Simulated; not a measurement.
# Sm2As4Cu2, PBE: a self-consistent calculation at fixed positions

Program: an electronic-structure code (development build), plane waves with its own PAW datasets. The cell is a known structure type with other elements put in, then strained and with its atoms displaced. It was generated, and needn't be a real material.

## Input

Lengths are in Å, energies in eV and positions fractional. Keys for the starting density, mixing and convergence are left out.

```yaml
crystal:
  lattice:
    - [4.00246, -0.023412, -0.000863]
    - [-0.023412, 4.022641, 0.000921]
    - [-0.002188, 0.002336, 10.172937]
  atoms:
    - { symbol: Sm, position: [0.24136, 0.254914, 0.236894] }
    - { symbol: Sm, position: [0.756547, 0.778726, 0.775945] }
    - { symbol: As, position: [0.757244, 0.264857, 0.001037] }
    - { symbol: As, position: [0.243168, 0.737954, 0.992547] }
    - { symbol: As, position: [0.761875, 0.727196, 0.341328] }
    - { symbol: As, position: [0.276933, 0.248416, 0.664648] }
    - { symbol: Cu, position: [0.780497, 0.274671, 0.511568] }
    - { symbol: Cu, position: [0.272779, 0.740042, 0.486624] }
kpoints:
  mp_grid: { grid: [5, 5, 2], shift: [0.5, 0.0, 0.0] }
magnetization:
  spin_polarized: false
scf:
  occupations: { method: fermi_dirac }
  lower_state_search: "off"
hamiltonian:
  pseudopotentials: { kind: paw }
  xc: pbe
basis:
  ecutwfc: 420
```

## Result

- Free energy: -49161.2301 eV per cell, -6145.1538 eV per atom (its zero depends on the PAW datasets)
- Energy extrapolated to zero smearing: -49160.4606 eV per cell
- Valence electrons: 130
- k-points at the start of the run: 26
- Spin: not polarised

Electrons near each atom are the smooth valence density's integral over a sphere (radii in Å: Sm 1.40, As 1.40, Cu 1.40). The spheres may overlap, only waves up to 11 Å⁻¹ are summed, and the values aren't ionic charges.

| Atom | Electrons |
|---|---|
| Sm 1 | 13.69 |
| Sm 2 | 13.71 |
| As 3 | 13.95 |
| As 4 | 13.96 |
| As 5 | 14.20 |
| As 6 | 14.14 |
| Cu 7 | 18.46 |
| Cu 8 | 18.47 |

Long-wave Fourier components of the smooth valence density, as its integral over the cell times exp(-iG·r), in electrons:

| h k l | d, Å | Re | Im |
|---|---|---|---|
| 0 0 1 | 10.173 | -19.6 | 0.51 |
| 0 0 2 | 5.087 | 23.9 | 3.81 |
| 0 1 0 | 4.022 | -5.45 | -0.10 |
| 1 0 0 | 4.002 | 1.76 | 0.03 |
| 0 1 1 | 3.741 | 3.36 | 3.93 |
| 0 1 -1 | 3.740 | 1.89 | -3.16 |
| 1 0 -1 | 3.725 | 4.03 | 2.65 |
| 1 0 1 | 3.724 | -2.25 | -1.56 |
| 0 0 3 | 3.391 | 6.30 | 0.41 |
| 0 1 2 | 3.156 | -34.2 | 0.54 |
| 0 1 -2 | 3.154 | 22.9 | 2.07 |
| 1 0 -2 | 3.146 | 18.4 | -0.59 |
| 1 0 2 | 3.145 | -15.8 | 2.53 |
| 1 -1 0 | 2.854 | -12.2 | 1.28 |

This state isn't known to be the ground state.
